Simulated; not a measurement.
# Fe2C2O6, BLYP: a self-consistent calculation at fixed positions

Program: an electronic-structure code (development build), plane waves with its own PAW datasets. The cell is strained, with displaced atoms. It was generated, and needn't be a real material.

## Input

Lengths are in Å, energies in eV and positions fractional. Keys for the starting density, mixing and convergence are left out.

```yaml
crystal:
  lattice:
    - [2.276122, 3.896532, -0.015435]
    - [-2.270613, 3.893352, -0.026894]
    - [-2.261072, 1.272457, 4.500342]
  atoms:
    - { symbol: Fe, position: [0.006638, 0.991842, 0.982381] }
    - { symbol: Fe, position: [0.506, 0.998129, 0.536698] }
    - { symbol: C, position: [0.208979, 0.537814, 0.737202] }
    - { symbol: C, position: [0.770486, 0.479976, 0.264107] }
    - { symbol: O, position: [0.538155, 0.210744, 0.74809] }
    - { symbol: O, position: [0.245102, 0.783797, 0.750395] }
    - { symbol: O, position: [0.967634, 0.521575, 0.743308] }
    - { symbol: O, position: [0.450374, 0.783864, 0.258474] }
    - { symbol: O, position: [0.748244, 0.218564, 0.235625] }
    - { symbol: O, position: [0.034014, 0.513167, 0.241158] }
kpoints:
  mp_grid: { grid: [5, 5, 4], shift: [0.0, 0.0, 0.0] }
magnetization:
  spin_polarized: false
scf:
  occupations: { method: methfessel_paxton, width: 0.1644 }
  lower_state_search: "off"
hamiltonian:
  pseudopotentials: { kind: paw }
  xc: blyp
total_charge: 1
basis:
  ecutwfc: 420
```

## Result

- Free energy: -12901.5461 eV per cell, -1290.1546 eV per atom (its zero depends on the PAW datasets)
- Energy extrapolated to zero smearing: -12901.5442 eV per cell
- Valence electrons: 75
- k-points at the start of the run: 51
- Spin: not polarised

Electrons near each atom are the smooth valence density's integral over a sphere (radii in Å: Fe 1.40, C 1.06, O 0.95). The spheres may overlap, only waves up to 11 Å⁻¹ are summed, and the values aren't ionic charges.

| Atom | Electrons |
|---|---|
| Fe 1 | 16.33 |
| Fe 2 | 16.38 |
| C 3 | 6.38 |
| C 4 | 5.51 |
| O 5 | 5.84 |
| O 6 | 6.12 |
| O 7 | 6.24 |
| O 8 | 5.79 |
| O 9 | 5.92 |
| O 10 | 5.99 |

Long-wave Fourier components of the smooth valence density, as its integral over the cell times exp(-iG·r), in electrons:

| h k l | d, Å | Re | Im |
|---|---|---|---|
| 0 0 1 | 4.513 | 0.03 | 4.52 |
| 1 0 0 | 3.772 | 1.15 | -0.39 |
| 0 1 1 | 3.759 | -0.67 | 4.42 |
| 1 1 0 | 3.754 | 0.46 | 1.74 |
| 0 1 0 | 3.410 | 14.4 | 2.08 |
| 1 0 -1 | 3.400 | 14.7 | 0.43 |
| 1 1 1 | 3.360 | 13.5 | -1.90 |
| 1 1 -1 | 2.569 | 28.9 | 1.96 |
| 1 0 1 | 2.563 | 27.7 | -1.38 |
| 0 1 2 | 2.551 | 25.6 | -2.15 |
| 1 -1 -1 | 2.273 | 11.5 | -0.08 |
| 0 0 2 | 2.256 | -6.08 | -3.14 |
| 2 1 0 | 2.256 | 11.4 | -0.16 |
| 1 2 1 | 2.253 | 12.2 | -0.95 |

This state isn't known to be the ground state.
